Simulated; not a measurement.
# Al2B2O6, PBEsol: a self-consistent calculation at fixed positions

Program: an electronic-structure code (development build), plane waves with its own PAW datasets. The cell is a known structure type with other elements put in, at an estimated volume, with no exact symmetry. It was generated, and needn't be a real material.

## Input

Lengths are in Å, energies in eV and positions fractional. Keys for the starting density, mixing and convergence are left out.

```yaml
crystal:
  lattice:
    - [4.40885719, -0.00324511, -0.00127476]
    - [-2.20723858, 3.82634019, -0.00314775]
    - [-2.20667347, 1.27204236, 4.52666686]
  atoms:
    - { symbol: Al, position: [0.987497, 0.023325, 0.985036] }
    - { symbol: Al, position: [0.485579, 0.481782, 0.502975] }
    - { symbol: B, position: [0.24822, 0.766581, 0.717267] }
    - { symbol: B, position: [0.716089, 0.249397, 0.22898] }
    - { symbol: O, position: [0.914357, 0.74975, 0.736351] }
    - { symbol: O, position: [0.214234, 0.450136, 0.721081] }
    - { symbol: O, position: [0.567663, 0.089049, 0.72623] }
    - { symbol: O, position: [0.029835, 0.250871, 0.241027] }
    - { symbol: O, position: [0.726169, 0.558346, 0.238714] }
    - { symbol: O, position: [0.426503, 0.933149, 0.248663] }
kpoints:
  mp_grid: { grid: [5, 5, 4], shift: [0.5, 0.5, 0.5] }
magnetization:
  spin_polarized: false
scf:
  occupations: { method: fermi_dirac }
  lower_state_search: "off"
hamiltonian:
  pseudopotentials: { kind: paw }
  xc: pbesol
basis:
  ecutwfc: 420
```

## Result

- Free energy: -4731.0941 eV per cell, -473.1094 eV per atom (its zero depends on the PAW datasets)
- Energy extrapolated to zero smearing: -4731.0941 eV per cell
- Valence electrons: 48
- k-points at the start of the run: 50
- Spin: not polarised

Electrons near each atom are the smooth valence density's integral over a sphere (radii in Å: Al 1.40, B 1.15, O 0.95). The spheres may overlap, only waves up to 11 Å⁻¹ are summed, and the values aren't ionic charges.

| Atom | Electrons |
|---|---|
| Al 1 | 3.73 |
| Al 2 | 4.20 |
| B 3 | 5.05 |
| B 4 | 5.68 |
| O 5 | 5.91 |
| O 6 | 6.04 |
| O 7 | 6.02 |
| O 8 | 6.01 |
| O 9 | 5.98 |
| O 10 | 5.99 |

Long-wave Fourier components of the smooth valence density, as its integral over the cell times exp(-iG·r), in electrons:

| h k l | d, Å | Re | Im |
|---|---|---|---|
| 0 0 1 | 4.527 | -1.64 | -0.09 |
| 0 1 0 | 3.683 | -0.53 | -0.60 |
| 1 -1 -1 | 3.679 | 0.41 | -0.08 |
| 1 0 0 | 3.674 | 0.25 | 1.55 |
| 1 -1 0 | 3.332 | -4.80 | 0.05 |
| 1 0 -1 | 3.330 | -2.96 | -0.36 |
| 0 1 1 | 3.330 | -3.39 | -0.54 |
| 0 1 -1 | 2.542 | 3.55 | 0.05 |
| 1 -1 -2 | 2.538 | 4.14 | -0.80 |
| 1 0 1 | 2.535 | 3.79 | 1.91 |
| 0 0 2 | 2.264 | -22.3 | -4.39 |
| 1 0 -2 | 2.215 | -0.08 | -1.13 |
| 1 -1 1 | 2.215 | 0.66 | -0.49 |
| 0 1 2 | 2.213 | -0.18 | 0.94 |

This state isn't known to be the ground state.
